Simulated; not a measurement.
# ReCl3Cs, a composed functional: a self-consistent calculation at fixed positions

Program: an electronic-structure code (development build), plane waves with its own PAW datasets. The cell is a known structure type with other elements put in, at an estimated volume. It was generated, and needn't be a real material.

## Input

Lengths are in Å, energies in eV and positions fractional. Keys for the starting density, mixing and convergence are left out.

```yaml
crystal:
  lattice:
    - [5.43902823, 0.0, 0.0]
    - [0.0, 5.43902823, 0.0]
    - [0.0, 0.0, 5.43902823]
  atoms:
    - { symbol: Re, position: [0.5, 0.5, 0.5] }
    - { symbol: Cl, position: [0.0, 0.5, 0.5] }
    - { symbol: Cl, position: [0.5, 0.0, 0.5] }
    - { symbol: Cl, position: [0.5, 0.5, 0.0] }
    - { symbol: Cs, position: [0.0, 0.0, 0.0] }
kpoints:
  mp_grid: { grid: [4, 4, 4], shift: [0.5, 0.5, 0.5] }
magnetization:
  spin_polarized: false
scf:
  occupations: { method: fermi_dirac, width: 0.0526 }
  lower_state_search: "off"
hamiltonian:
  pseudopotentials: { kind: paw }
  xc:
    exchange: { pbe: { weight: 1.0, kappa: 1.062, mu: 0.185 } }
    correlation: { pbe: { weight: 1.0, beta: 0.0329 } }
basis:
  ecutwfc: 420
```

## Result

- Free energy: -19745.7315 eV per cell, -3949.1463 eV per atom (its zero depends on the PAW datasets)
- Energy extrapolated to zero smearing: -19745.6866 eV per cell
- Valence electrons: 45
- k-points at the start of the run: 4
- Spin: not polarised

Electrons near each atom are the smooth valence density's integral over a sphere (radii in Å: Re 1.40, Cl 1.28, Cs 1.40). The spheres may overlap, only waves up to 11 Å⁻¹ are summed, and the values aren't ionic charges.

| Atom | Electrons |
|---|---|
| Re 1 | 13.04 |
| Cl 2 | 6.16 |
| Cl 3 | 6.16 |
| Cl 4 | 6.16 |
| Cs 5 | 6.68 |

Long-wave Fourier components of the smooth valence density, as its integral over the cell times exp(-iG·r), in electrons:

| h k l | d, Å | Re | Im |
|---|---|---|---|
| 0 0 1 | 5.439 | -11.7 | 0.00 |
| 0 1 0 | 5.439 | -11.7 | 0.00 |
| 1 0 0 | 5.439 | -11.7 | 0.00 |
| 0 1 1 | 3.846 | 9.86 | 0.00 |
| 0 1 -1 | 3.846 | 9.86 | 0.00 |
| 1 0 1 | 3.846 | 9.86 | 0.00 |
| 1 0 -1 | 3.846 | 9.86 | 0.00 |
| 1 1 0 | 3.846 | 9.86 | 0.00 |
| 1 -1 0 | 3.846 | 9.86 | 0.00 |
| 1 1 1 | 3.140 | 5.87 | 0.00 |
| 1 1 -1 | 3.140 | 5.87 | 0.00 |
| 1 -1 1 | 3.140 | 5.87 | 0.00 |
| 1 -1 -1 | 3.140 | 5.87 | 0.00 |
| 0 0 2 | 2.720 | 18.6 | 0.00 |

This state isn't known to be the ground state.
